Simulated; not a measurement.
# Ag2Al2S4, a composed functional: a self-consistent calculation at fixed positions

Program: an electronic-structure code (development build), plane waves with its own PAW datasets. The cell is a known structure type with other elements put in, at an estimated volume, with no exact symmetry. It was generated, and needn't be a real material.

## Input

Lengths are in Å, energies in eV and positions fractional. Keys for the starting density, mixing and convergence are left out.

```yaml
crystal:
  lattice:
    - [0.01719135, 5.59097281, 7.08e-05]
    - [5.59335979, 0.01719135, 0.07627328]
    - [2.73656934, 2.80401887, -4.93775812]
  atoms:
    - { symbol: Ag, position: [0.99608, 0.018485, 0.992851] }
    - { symbol: Ag, position: [0.743712, 0.263922, 0.50175] }
    - { symbol: Al, position: [0.497496, 0.483805, 0.000844] }
    - { symbol: Al, position: [0.244546, 0.752406, 0.492041] }
    - { symbol: S, position: [0.379548, 0.408082, 0.755897] }
    - { symbol: S, position: [0.558383, 0.12903, 0.259255] }
    - { symbol: S, position: [0.897476, 0.820348, 0.724784] }
    - { symbol: S, position: [0.191917, 0.612756, 0.252768] }
kpoints:
  mp_grid: { grid: [4, 4, 4], shift: [0.0, 0.5, 0.5] }
magnetization:
  spin_polarized: false
scf:
  occupations: { method: fermi_dirac }
  lower_state_search: "off"
hamiltonian:
  pseudopotentials: { kind: paw }
  xc: { exchange: { rpw86: 0.27, slater: 0.73 }, correlation: pbe }
basis:
  ecutwfc: 420
```

## Result

- Free energy: -19445.0262 eV per cell, -2430.6283 eV per atom (its zero depends on the PAW datasets)
- Energy extrapolated to zero smearing: -19445.0262 eV per cell
- Valence electrons: 68
- k-points at the start of the run: 32
- Spin: not polarised

Electrons near each atom are the smooth valence density's integral over a sphere (radii in Å: Ag 1.40, Al 1.40, S 1.32). The spheres may overlap, only waves up to 11 Å⁻¹ are summed, and the values aren't ionic charges.

| Atom | Electrons |
|---|---|
| Ag 1 | 18.03 |
| Ag 2 | 18.12 |
| Al 3 | 2.97 |
| Al 4 | 3.08 |
| S 5 | 5.60 |
| S 6 | 5.58 |
| S 7 | 5.55 |
| S 8 | 5.58 |

Long-wave Fourier components of the smooth valence density, as the integral over the cell of the density times exp(-iG·r), in electrons:

| h k l | d, Å | Re | Im |
|---|---|---|---|
| 0 0 1 | 4.974 | -0.89 | 0.76 |
| 0 1 0 | 4.933 | 10.9 | -15.2 |
| 1 0 1 | 4.874 | 12.2 | -11.1 |
| 1 0 0 | 4.874 | 11.7 | 11.9 |
| 0 1 1 | 4.818 | 13.7 | 11.0 |
| 1 1 1 | 3.966 | -0.05 | -0.17 |
| 1 -1 0 | 3.942 | 0.29 | -0.89 |
| 1 1 0 | 3.131 | 27.0 | 9.08 |
| 1 -1 1 | 3.119 | 27.5 | 14.4 |
| 1 1 2 | 3.072 | 26.8 | -10.9 |
| 1 -1 -1 | 3.061 | 25.3 | -6.58 |
| 0 1 -1 | 2.887 | 13.4 | 10.3 |
| 1 0 2 | 2.852 | 13.5 | 13.9 |
| 1 0 -1 | 2.852 | 13.3 | -13.9 |

This state isn't known to be the ground state.
